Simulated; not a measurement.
# Pb3Te4, PBE: a self-consistent calculation at fixed positions

Program: an electronic-structure code (development build), plane waves with its own PAW datasets. The cell is a crystal's, with a point defect. It was generated, and needn't be a real material.

## Input

Lengths are in Å, energies in eV and positions fractional. Keys for the starting density, mixing and convergence are left out.

```yaml
crystal:
  lattice:
    - [-2.999272, -0.033736, 3.014667]
    - [2.977518, -6.032381, 3.060387]
    - [3.053797, 6.041187, 3.00172]
  atoms:
    - { symbol: Pb, position: [0.990122, 0.496481, 0.478184] }
    - { symbol: Pb, position: [0.600159, 0.98172, 0.528794] }
    - { symbol: Pb, position: [0.543829, 0.521136, 0.022325] }
    - { symbol: Te, position: [0.034129, 0.242671, 0.785919] }
    - { symbol: Te, position: [0.941673, 0.708301, 0.267395] }
    - { symbol: Te, position: [0.519129, 0.323141, 0.302269] }
    - { symbol: Te, position: [0.511547, 0.766217, 0.77299] }
kpoints:
  mp_grid: { grid: [4, 3, 3], shift: [0.0, 0.5, 0.0] }
magnetization:
  spin_polarized: false
scf:
  occupations: { method: cold, width: 0.0936 }
  lower_state_search: "off"
hamiltonian:
  pseudopotentials: { kind: paw }
  xc: pbe
basis:
  ecutwfc: 420
```

## Result

- Free energy: -63635.0795 eV per cell, -9090.7256 eV per atom (its zero depends on the PAW datasets)
- Energy extrapolated to zero smearing: -63635.0794 eV per cell
- Valence electrons: 106
- k-points at the start of the run: 19
- Spin: not polarised

Electrons near each atom are the smooth valence density's integral over a sphere (radii in Å: Pb 1.40, Te 1.40). The spheres may overlap, only waves up to 11 Å⁻¹ are summed, and the values aren't ionic charges.

| Atom | Electrons |
|---|---|
| Pb 1 | 12.35 |
| Pb 2 | 12.11 |
| Pb 3 | 12.19 |
| Te 4 | 14.12 |
| Te 5 | 14.48 |
| Te 6 | 14.36 |
| Te 7 | 14.13 |

Long-wave Fourier components of the smooth valence density, as its integral over the cell times exp(-iG·r), in electrons:

| h k l | d, Å | Re | Im |
|---|---|---|---|
| 0 0 1 | 6.985 | -12.8 | -0.70 |
| 0 1 0 | 6.971 | -20.0 | 3.65 |
| 0 1 -1 | 6.036 | -9.78 | -14.7 |
| 0 1 1 | 4.276 | -6.02 | 15.9 |
| 1 0 0 | 4.252 | -8.61 | 13.1 |
| 1 1 0 | 3.652 | -12.6 | -3.45 |
| 0 1 -2 | 3.644 | -9.69 | 4.76 |
| 1 0 -1 | 3.640 | -13.0 | -3.07 |
| 0 2 -1 | 3.638 | -10.5 | -0.35 |
| 1 0 1 | 3.624 | -0.84 | -5.99 |
| 1 -1 0 | 3.609 | 0.63 | 4.63 |
| 1 1 -1 | 3.502 | -14.3 | -10.3 |
| 0 0 2 | 3.493 | -13.9 | 13.3 |
| 0 2 0 | 3.486 | -11.2 | 4.30 |

This state isn't known to be the ground state.
